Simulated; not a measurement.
# SrTiO3, a composed functional: a self-consistent calculation at fixed positions

Program: an electronic-structure code (development build), plane waves with its own PAW datasets. The cell is strained, with displaced atoms. It was generated, and needn't be a real material.

## Input

Lengths are in Å, energies in eV and positions fractional. Keys for the starting density, mixing and convergence are left out.

```yaml
crystal:
  lattice:
    - [3.95085, 0.189249, 0.084924]
    - [0.189249, 4.141729, 0.025656]
    - [0.084924, 0.025656, 3.918286]
  atoms:
    - { symbol: Sr, position: [0.016554, 0.974491, 0.005525] }
    - { symbol: Ti, position: [0.49217, 0.513141, 0.47364], spin: 1.0 }
    - { symbol: O, position: [0.021141, 0.455046, 0.469028] }
    - { symbol: O, position: [0.500998, 0.056667, 0.466666] }
    - { symbol: O, position: [0.49641, 0.493555, 0.03768] }
kpoints:
  mp_grid: { grid: [3, 3, 3], shift: [0, 0, 0] }
magnetization:
  spin_polarized: true
scf:
  occupations: { method: fermi_dirac }
hamiltonian:
  pseudopotentials: { kind: paw }
  xc:
    exchange: pbe
    correlation: pbe
    exx: { coeff: 0.375, omega: 0.219 }
basis:
  ecutwfc: 420
```

## Result

The hybrid ran on the mesh above. Its free energy and density were then corrected to a 5×4×5 mesh, by adding the change that a PBE run showed between the two meshes.

- Free energy: -7755.5669 eV per cell, -1551.1134 eV per atom (its zero depends on the PAW datasets)
- Valence electrons: 40
- k-points at the start of the run: 14
- Spin: collinear, with every site's spin moment under 0.01 μB

Electrons near each atom are the smooth valence density's integral over a sphere (radii in Å: Sr 1.40, Ti 1.40, O 0.95). The spheres may overlap, only waves up to 11 Å⁻¹ are summed, and the values aren't ionic charges.

| Atom | Electrons |
|---|---|
| Sr 1 | 7.99 |
| Ti 2 | 12.11 |
| O 3 | 5.77 |
| O 4 | 5.75 |
| O 5 | 5.85 |

Long-wave Fourier components of the smooth valence density, as its integral over the cell times exp(-iG·r), in electrons:

| h k l | d, Å | Re | Im |
|---|---|---|---|
| 0 1 0 | 4.128 | -7.84 | -1.86 |
| 1 0 0 | 3.935 | -7.65 | -1.81 |
| 0 0 1 | 3.915 | -7.46 | -4.97 |
| 1 1 0 | 2.991 | 7.35 | 1.29 |
| 0 1 1 | 2.855 | 6.32 | 4.72 |
| 1 0 1 | 2.836 | 6.48 | 2.43 |
| 0 1 -1 | 2.827 | 7.15 | 0.71 |
| 1 -1 0 | 2.725 | 6.75 | -0.02 |
| 1 0 -1 | 2.719 | 6.54 | -1.72 |
| 1 1 1 | 2.423 | 8.88 | -0.75 |
| 1 1 -1 | 2.333 | 8.04 | 0.33 |
| 1 -1 1 | 2.261 | 7.65 | -2.31 |
| 1 -1 -1 | 2.213 | 7.16 | -1.20 |
| 0 2 0 | 2.064 | 15.6 | -0.19 |

This state isn't known to be the ground state.
